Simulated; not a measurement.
# Lu2Ce2S6Se, PBE: a self-consistent calculation at fixed positions

Program: an electronic-structure code (development build), plane waves with its own PAW datasets. The cell is a crystal's, with a point defect. It was generated, and needn't be a real material.

## Input

Lengths are in Å, energies in eV and positions fractional. Keys for the starting density, mixing and convergence are left out.

```yaml
crystal:
  lattice:
    - [4.181052, 0.05267, -0.043662]
    - [2.005011, -6.501095, 0.054535]
    - [0.107272, 0.115558, -10.02372]
  atoms:
    - { symbol: Lu, position: [0.03087, 0.002846, 0.007223] }
    - { symbol: Lu, position: [0.016887, 0.978848, 0.505178] }
    - { symbol: Ce, position: [0.762628, 0.521611, 0.746621] }
    - { symbol: Ce, position: [0.239549, 0.491392, 0.252387] }
    - { symbol: S, position: [0.077008, 0.832876, 0.754567] }
    - { symbol: S, position: [0.917396, 0.164826, 0.257026] }
    - { symbol: S, position: [0.358111, 0.28099, 0.923999] }
    - { symbol: S, position: [0.661824, 0.720654, 0.446757] }
    - { symbol: S, position: [0.658784, 0.708195, 0.055405] }
    - { symbol: S, position: [0.335444, 0.289588, 0.562752] }
    - { symbol: Se, position: [0.477147, 0.003333, 0.722252] }
kpoints:
  mp_grid: { grid: [5, 3, 2], shift: [0.5, 0.5, 0.0] }
magnetization:
  spin_polarized: false
scf:
  occupations: { method: fermi_dirac }
  lower_state_search: "off"
hamiltonian:
  pseudopotentials: { kind: paw }
  xc: pbe
basis:
  ecutwfc: 420
```

## Result

- Free energy: -53512.3984 eV per cell, -4864.7635 eV per atom (its zero depends on the PAW datasets)
- Energy extrapolated to zero smearing: -53512.0752 eV per cell
- Valence electrons: 126
- k-points at the start of the run: 16
- Spin: not polarised

Electrons near each atom are the smooth valence density's integral over a sphere (radii in Å: Lu 1.40, Ce 1.40, S 1.32, Se 1.40). The spheres may overlap, only waves up to 11 Å⁻¹ are summed, and the values aren't ionic charges.

| Atom | Electrons |
|---|---|
| Lu 1 | 22.69 |
| Lu 2 | 22.80 |
| Ce 3 | 9.23 |
| Ce 4 | 9.15 |
| S 5 | 5.57 |
| S 6 | 5.34 |
| S 7 | 5.28 |
| S 8 | 5.31 |
| S 9 | 5.24 |
| S 10 | 5.31 |
| Se 11 | 15.21 |

Long-wave Fourier components of the smooth valence density, as its integral over the cell times exp(-iG·r), in electrons:

| h k l | d, Å | Re | Im |
|---|---|---|---|
| 0 0 1 | 10.020 | -3.38 | 15.7 |
| 0 1 0 | 6.525 | 41.3 | 3.11 |
| 0 1 -1 | 5.526 | 0.60 | -16.2 |
| 0 1 1 | 5.411 | -4.80 | 10.3 |
| 0 0 2 | 5.010 | 17.2 | -7.03 |
| 0 1 -2 | 4.018 | 33.4 | 9.75 |
| 1 0 0 | 4.010 | 25.4 | -7.23 |
| 1 1 0 | 3.951 | 19.7 | -4.76 |
| 0 1 2 | 3.931 | 34.4 | -3.77 |
| 1 0 1 | 3.758 | -1.30 | -13.8 |
| 1 1 1 | 3.692 | 7.84 | -17.3 |
| 1 0 -1 | 3.689 | 3.95 | 11.2 |
| 1 1 -1 | 3.660 | -3.42 | 8.95 |
| 0 0 3 | 3.340 | 5.55 | -9.96 |

This state isn't known to be the ground state.
